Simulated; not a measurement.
# SnSe4Cu2Hg, a composed functional: a self-consistent calculation at fixed positions

Program: an electronic-structure code (development build), plane waves with its own PAW datasets. The cell is strained, with displaced atoms. It was generated, and needn't be a real material.

## Input

Lengths are in Å, energies in eV and positions fractional. Keys for the starting density, mixing and convergence are left out.

```yaml
crystal:
  lattice:
    - [0.007922, 5.838449, 0.028568]
    - [5.851478, 0.007922, -0.006928]
    - [2.936486, 2.895205, -5.694512]
  atoms:
    - { symbol: Sn, position: [0.509914, 0.520806, 0.993952] }
    - { symbol: Se, position: [0.397593, 0.392755, 0.740502] }
    - { symbol: Se, position: [0.576768, 0.142, 0.277684] }
    - { symbol: Se, position: [0.901269, 0.860492, 0.724223] }
    - { symbol: Se, position: [0.119986, 0.615396, 0.276444] }
    - { symbol: Cu, position: [0.756957, 0.244003, 0.491469] }
    - { symbol: Cu, position: [0.257216, 0.737322, 0.487389] }
    - { symbol: Hg, position: [0.004075, 0.013795, 0.995877] }
kpoints:
  mp_grid: { grid: [4, 4, 3], shift: [0.0, 0.5, 0.0] }
magnetization:
  spin_polarized: false
scf:
  occupations: { method: cold, width: 0.0174 }
  lower_state_search: "off"
hamiltonian:
  pseudopotentials: { kind: paw }
  xc:
    exchange: { pbe: { weight: 1.0, kappa: 0.676, mu: 0.1725 } }
    correlation: { pbe: { weight: 1.0, beta: 0.0661 } }
basis:
  ecutwfc: 420
```

## Result

- Free energy: -54697.7954 eV per cell, -6837.2244 eV per atom (its zero depends on the PAW datasets)
- Energy extrapolated to zero smearing: -54697.7954 eV per cell
- Valence electrons: 136
- k-points at the start of the run: 24
- Spin: not polarised

Electrons near each atom are the smooth valence density's integral over a sphere (radii in Å: Sn 1.40, Se 1.40, Cu 1.40, Hg 1.40). The spheres may overlap, only waves up to 11 Å⁻¹ are summed, and the values aren't ionic charges.

| Atom | Electrons |
|---|---|
| Sn 1 | 12.42 |
| Se 2 | 15.11 |
| Se 3 | 15.12 |
| Se 4 | 15.12 |
| Se 5 | 15.15 |
| Cu 6 | 18.46 |
| Cu 7 | 18.66 |
| Hg 8 | 18.57 |

Long-wave Fourier components of the smooth valence density, as its integral over the cell times exp(-iG·r), in electrons:

| h k l | d, Å | Re | Im |
|---|---|---|---|
| 0 0 1 | 5.705 | -13.9 | -1.25 |
| 1 0 0 | 5.218 | 3.60 | -3.04 |
| 0 1 1 | 5.212 | 2.75 | -1.09 |
| 0 1 0 | 5.202 | 1.26 | 0.34 |
| 1 0 1 | 5.177 | 1.81 | 2.10 |
| 1 1 1 | 4.139 | -7.13 | -4.84 |
| 1 -1 0 | 4.127 | -6.57 | -3.39 |
| 1 1 0 | 3.358 | 53.1 | 43.1 |
| 1 -1 -1 | 3.358 | 54.7 | -47.8 |
| 1 1 2 | 3.342 | 49.2 | -42.8 |
| 1 -1 1 | 3.330 | 52.8 | 46.7 |
| 1 0 -1 | 3.201 | 6.70 | -1.95 |
| 0 1 2 | 3.192 | 8.98 | -1.90 |
| 0 1 -1 | 3.186 | 7.28 | -0.40 |

This state isn't known to be the ground state.
